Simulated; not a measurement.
# MoK2Cl6, PBE +U with spin-orbit coupling: a self-consistent calculation at fixed positions

Program: an electronic-structure code (development build), plane waves with its own PAW datasets. The cell is a known structure type with other elements put in, at an estimated volume. It was generated, and needn't be a real material.

## Input

Lengths are in Å, energies in eV and positions fractional. Keys for the starting density, mixing and convergence are left out.

```yaml
crystal:
  lattice:
    - [0.0, 4.97538191, 4.97538191]
    - [4.97538191, 0.0, 4.97538191]
    - [4.97538191, 4.97538191, 0.0]
  atoms:
    - { symbol: Mo, position: [0.0, 0.0, 0.0] }
    - { symbol: K, position: [0.25, 0.25, 0.25] }
    - { symbol: K, position: [0.75, 0.75, 0.75] }
    - { symbol: Cl, position: [0.761248095, 0.238751905, 0.238751905] }
    - { symbol: Cl, position: [0.238751905, 0.761248095, 0.761248095] }
    - { symbol: Cl, position: [0.238751905, 0.761248095, 0.238751905] }
    - { symbol: Cl, position: [0.761248095, 0.238751905, 0.761248095] }
    - { symbol: Cl, position: [0.238751905, 0.238751905, 0.761248095] }
    - { symbol: Cl, position: [0.761248095, 0.761248095, 0.238751905] }
kpoints:
  mp_grid: { grid: [3, 3, 3], shift: [0.0, 0.0, 0.0] }
magnetization:
  noncollinear: true
  spin_orbit: true
scf:
  occupations: { method: fermi_dirac, width: 0.071 }
hamiltonian:
  pseudopotentials: { kind: paw_fr }
  xc: pbe
  hubbard:
    projectors: all-electron-ortho-atomic
    sites: [{ species: Mo, l: d, u: 1.94, j: 0.65 }]
    double_counting: amf
basis:
  ecutwfc: 420
```

## Result

- Free energy: -14522.2924 eV per cell, -1613.5880 eV per atom (its zero depends on the PAW datasets)
- Energy extrapolated to zero smearing: -14522.2647 eV per cell
- Valence electrons: 74
- k-points at the start of the run: 14 (the crystal's symmetry wasn't imposed)
- Spin: spinor wavefunctions, with every site's spin moment under 0.01 μB

Electrons near each atom are the smooth valence density's integral over a sphere (radii in Å: Mo 1.40, K 1.40, Cl 1.28). The spheres may overlap, only waves up to 11 Å⁻¹ are summed, and the values aren't ionic charges.

| Atom | Electrons |
|---|---|
| Mo 1 | 12.63 |
| K 2 | 7.78 |
| K 3 | 7.78 |
| Cl 4 | 6.24 |
| Cl 5 | 6.24 |
| Cl 6 | 6.24 |
| Cl 7 | 6.24 |
| Cl 8 | 6.24 |
| Cl 9 | 6.24 |

Eigenvalues of the Hubbard occupation matrices (spin and orbital together):

- Mo 1 4d: 0.27 0.27 0.32 0.32 0.41 0.41 0.41 0.41 0.92 0.92

Long-wave Fourier components of the smooth valence density, as its integral over the cell times exp(-iG·r), in electrons:

| h k l | d, Å | Re | Im |
|---|---|---|---|
| 0 0 1 | 5.745 | 14.0 | 0.00 |
| 0 1 0 | 5.745 | 14.0 | 0.00 |
| 1 0 0 | 5.745 | 14.0 | 0.00 |
| 1 1 1 | 5.745 | 14.0 | 0.00 |
| 0 1 1 | 4.975 | 8.12 | 0.00 |
| 1 0 1 | 4.975 | 8.12 | 0.00 |
| 1 1 0 | 4.975 | 8.12 | 0.00 |
| 1 1 2 | 3.518 | 11.7 | 0.00 |
| 1 2 1 | 3.518 | 11.7 | 0.00 |
| 1 -1 0 | 3.518 | 11.7 | 0.00 |
| 2 1 1 | 3.518 | 11.7 | 0.00 |
| 0 1 -1 | 3.518 | 11.7 | 0.00 |
| 1 0 -1 | 3.518 | 11.7 | 0.00 |
| 1 2 0 | 3.000 | 7.08 | 0.00 |

A later search on this cell and these settings reached a state 86 meV per atom lower, so the state above isn't the ground state.
